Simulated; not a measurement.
# Sr6Ga2Ni6, PBE: a self-consistent calculation at fixed positions

Program: an electronic-structure code (development build), plane waves with its own PAW datasets. The cell is a known structure type with other elements put in, then strained and with its atoms displaced. It was generated, and needn't be a real material.

## Input

Lengths are in Å, energies in eV and positions fractional. Keys for the starting density, mixing and convergence are left out.

```yaml
crystal:
  lattice:
    - [7.636853, -0.140907, -0.033022]
    - [-3.940455, 6.831207, 0.111599]
    - [-0.023556, 0.078324, 5.333224]
  atoms:
    - { symbol: Sr, position: [0.355155, 0.28388, 0.251544] }
    - { symbol: Sr, position: [0.067559, 0.359377, 0.746832] }
    - { symbol: Sr, position: [0.710055, 0.072659, 0.248407] }
    - { symbol: Sr, position: [0.639476, 0.717196, 0.757907] }
    - { symbol: Sr, position: [0.922947, 0.644253, 0.25419] }
    - { symbol: Sr, position: [0.283925, 0.931387, 0.744596] }
    - { symbol: Ga, position: [0.332565, 0.663286, 0.257074] }
    - { symbol: Ga, position: [0.664891, 0.329372, 0.751857] }
    - { symbol: Ni, position: [0.099178, 0.400666, 0.253101] }
    - { symbol: Ni, position: [0.68975, 0.087378, 0.753035] }
    - { symbol: Ni, position: [0.596534, 0.696115, 0.24998] }
    - { symbol: Ni, position: [0.909892, 0.606422, 0.747028] }
    - { symbol: Ni, position: [0.302511, 0.905733, 0.242261] }
    - { symbol: Ni, position: [0.39635, 0.309115, 0.742585] }
kpoints:
  mp_grid: { grid: [3, 3, 4], shift: [0.5, 0.0, 0.0] }
magnetization:
  spin_polarized: false
scf:
  occupations: { method: fermi_dirac }
  lower_state_search: "off"
hamiltonian:
  pseudopotentials: { kind: paw }
  xc: pbe
basis:
  ecutwfc: 420
```

## Result

- Free energy: -63858.5447 eV per cell, -4561.3246 eV per atom (its zero depends on the PAW datasets)
- Energy extrapolated to zero smearing: -63858.4494 eV per cell
- Valence electrons: 194
- k-points at the start of the run: 19
- Spin: not polarised

Electrons near each atom are the smooth valence density's integral over a sphere (radii in Å: Sr 1.40, Ga 1.40, Ni 1.38). The spheres may overlap, only waves up to 11 Å⁻¹ are summed, and the values aren't ionic charges.

| Atom | Electrons |
|---|---|
| Sr 1 | 8.35 |
| Sr 2 | 8.39 |
| Sr 3 | 8.37 |
| Sr 4 | 8.34 |
| Sr 5 | 8.38 |
| Sr 6 | 8.38 |
| Ga 7 | 13.84 |
| Ga 8 | 13.45 |
| Ni 9 | 18.18 |
| Ni 10 | 18.08 |
| Ni 11 | 18.23 |
| Ni 12 | 18.04 |
| Ni 13 | 18.04 |
| Ni 14 | 18.09 |

Long-wave Fourier components of the smooth valence density, as its integral over the cell times exp(-iG·r), in electrons:

| h k l | d, Å | Re | Im |
|---|---|---|---|
| 0 1 0 | 6.755 | -21.1 | 1.08 |
| 1 -1 0 | 6.751 | -21.0 | 1.09 |
| 1 0 0 | 6.545 | -22.3 | -1.60 |
| 0 0 1 | 5.332 | -0.88 | 0.00 |
| 0 1 1 | 4.244 | 39.5 | 1.39 |
| 1 -1 -1 | 4.228 | -38.9 | 0.21 |
| 1 0 1 | 4.148 | -39.0 | 1.37 |
| 1 -1 1 | 4.141 | 37.3 | -0.19 |
| 0 1 -1 | 4.128 | -35.7 | -0.09 |
| 1 0 -1 | 4.120 | 37.9 | 0.77 |
| 1 -2 0 | 3.942 | -27.8 | -0.81 |
| 1 1 0 | 3.818 | -27.3 | 2.13 |
| 2 -1 0 | 3.816 | -26.0 | -3.08 |
| 0 2 0 | 3.378 | -16.9 | 0.37 |

This state isn't known to be the ground state.
